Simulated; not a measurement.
# Ir4Y2, HSE06: a self-consistent calculation at fixed positions

Program: an electronic-structure code (development build), plane waves with its own PAW datasets. The cell is a known structure type with other elements put in, at an estimated volume. It was generated, and needn't be a real material.

## Input

Lengths are in Å, energies in eV and positions fractional. Keys for the starting density, mixing and convergence are left out.

```yaml
crystal:
  lattice:
    - [0.0, 3.774431, 3.774431]
    - [3.774431, 0.0, 3.774431]
    - [3.774431, 3.774431, 0.0]
  atoms:
    - { symbol: Ir, position: [0.625, 0.625, 0.625] }
    - { symbol: Ir, position: [0.125, 0.625, 0.625] }
    - { symbol: Ir, position: [0.625, 0.625, 0.125] }
    - { symbol: Ir, position: [0.625, 0.125, 0.625] }
    - { symbol: "Y", position: [0.0, 0.0, 0.0] }
    - { symbol: "Y", position: [0.25, 0.25, 0.25] }
kpoints:
  mp_grid: { grid: [3, 3, 3], shift: [0, 0, 0] }
magnetization:
  spin_polarized: false
scf:
  occupations: { method: fermi_dirac }
hamiltonian:
  pseudopotentials: { kind: paw }
  xc: hse06
basis:
  ecutwfc: 420
```

## Result

The hybrid ran on the mesh above. Its free energy and density were then corrected to a 4×4×4 mesh, by adding the change that a PBE run showed between the two meshes.

- Free energy: -55455.1515 eV per cell, -9242.5252 eV per atom (its zero depends on the PAW datasets)
- Valence electrons: 90
- k-points at the start of the run: 4
- Spin: not polarised

Electrons near each atom are the smooth valence density's integral over a sphere (radii in Å: Ir 1.40, Y 1.40). The spheres may overlap, only waves up to 11 Å⁻¹ are summed, and the values aren't ionic charges.

| Atom | Electrons |
|---|---|
| Ir 1 | 16.17 |
| Ir 2 | 16.17 |
| Ir 3 | 16.17 |
| Ir 4 | 16.17 |
| Y 5 | 8.90 |
| Y 6 | 8.90 |

Long-wave Fourier components of the smooth valence density, as its integral over the cell times exp(-iG·r), in electrons:

| h k l | d, Å | Re | Im |
|---|---|---|---|
| 0 0 1 | 4.358 | -11.1 | 11.1 |
| 0 1 0 | 4.358 | -11.1 | 11.1 |
| 1 0 0 | 4.358 | -11.1 | 11.1 |
| 1 1 1 | 4.358 | -11.1 | -11.1 |
| 0 1 -1 | 2.669 | 8.84 | 0.00 |
| 1 0 -1 | 2.669 | 8.84 | 0.00 |
| 1 1 2 | 2.669 | 8.84 | 0.00 |
| 1 2 1 | 2.669 | 8.84 | 0.00 |
| 1 -1 0 | 2.669 | 8.84 | 0.00 |
| 2 1 1 | 2.669 | 8.84 | 0.00 |
| 0 1 2 | 2.276 | 13.6 | 13.6 |
| 0 2 1 | 2.276 | 13.6 | 13.6 |
| 1 0 2 | 2.276 | 13.6 | 13.6 |
| 1 2 2 | 2.276 | 13.6 | -13.6 |

This state isn't known to be the ground state.
